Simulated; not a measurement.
# Mn2C2O6, LDA: a self-consistent calculation at fixed positions

Program: an electronic-structure code (development build), plane waves with its own PAW datasets. The cell is strained, with displaced atoms. It was generated, and needn't be a real material.

## Input

Lengths are in Å, energies in eV and positions fractional. Keys for the starting density, mixing and convergence are left out.

```yaml
crystal:
  lattice:
    - [4.679952, 0.002509, 0.008456]
    - [-2.337803, 4.043664, 0.017907]
    - [0.007789, -2.668688, 5.098465]
  atoms:
    - { symbol: Mn, position: [0.001688, 0.993596, 0.995694] }
    - { symbol: Mn, position: [0.493994, 0.99536, 0.49779] }
    - { symbol: C, position: [0.248415, 0.499375, 0.745126] }
    - { symbol: C, position: [0.75668, 0.501047, 0.25461] }
    - { symbol: O, position: [0.516967, 0.503987, 0.749754] }
    - { symbol: O, position: [0.25488, 0.7688, 0.752385] }
    - { symbol: O, position: [0.976469, 0.229618, 0.749651] }
    - { symbol: O, position: [0.478879, 0.501199, 0.250688] }
    - { symbol: O, position: [0.753849, 0.224868, 0.247146] }
    - { symbol: O, position: [0.01941, 0.766024, 0.244058] }
kpoints:
  mp_grid: { grid: [5, 5, 4], shift: [0.5, 0.5, 0.0] }
magnetization:
  spin_polarized: false
scf:
  occupations: { method: fermi_dirac, width: 0.1398 }
  lower_state_search: "off"
hamiltonian:
  pseudopotentials: { kind: paw }
  xc: lda
basis:
  ecutwfc: 420
```

## Result

- Free energy: -11494.5450 eV per cell, -1149.4545 eV per atom (its zero depends on the PAW datasets)
- Energy extrapolated to zero smearing: -11494.1876 eV per cell
- Valence electrons: 74
- k-points at the start of the run: 51
- Spin: not polarised

Electrons near each atom are the smooth valence density's integral over a sphere (radii in Å: Mn 1.40, C 1.06, O 0.95). The spheres may overlap, only waves up to 11 Å⁻¹ are summed, and the values aren't ionic charges.

| Atom | Electrons |
|---|---|
| Mn 1 | 14.39 |
| Mn 2 | 14.37 |
| C 3 | 6.41 |
| C 4 | 6.08 |
| O 5 | 5.98 |
| O 6 | 6.02 |
| O 7 | 5.93 |
| O 8 | 5.90 |
| O 9 | 5.95 |
| O 10 | 5.96 |

Long-wave Fourier components of the smooth valence density, as its integral over the cell times exp(-iG·r), in electrons:

| h k l | d, Å | Re | Im |
|---|---|---|---|
| 0 0 1 | 5.113 | 0.16 | 0.18 |
| 1 0 0 | 3.927 | 0.08 | -0.58 |
| 1 -1 0 | 3.917 | -0.28 | 0.08 |
| 0 1 -1 | 3.901 | 0.24 | 0.22 |
| 0 1 0 | 3.594 | 10.7 | 0.99 |
| 1 -1 1 | 3.577 | 10.5 | -0.16 |
| 1 0 -1 | 3.571 | 10.9 | 0.20 |
| 1 0 1 | 2.797 | 29.9 | 0.35 |
| 1 -1 -1 | 2.788 | 29.6 | -1.02 |
| 0 1 -2 | 2.768 | 29.5 | -0.24 |
| 0 0 2 | 2.557 | -8.20 | 0.46 |
| 0 1 1 | 2.457 | 0.09 | 0.29 |
| 1 -1 2 | 2.442 | 0.15 | -0.85 |
| 1 0 -2 | 2.436 | -0.10 | -0.33 |

This state isn't known to be the ground state.
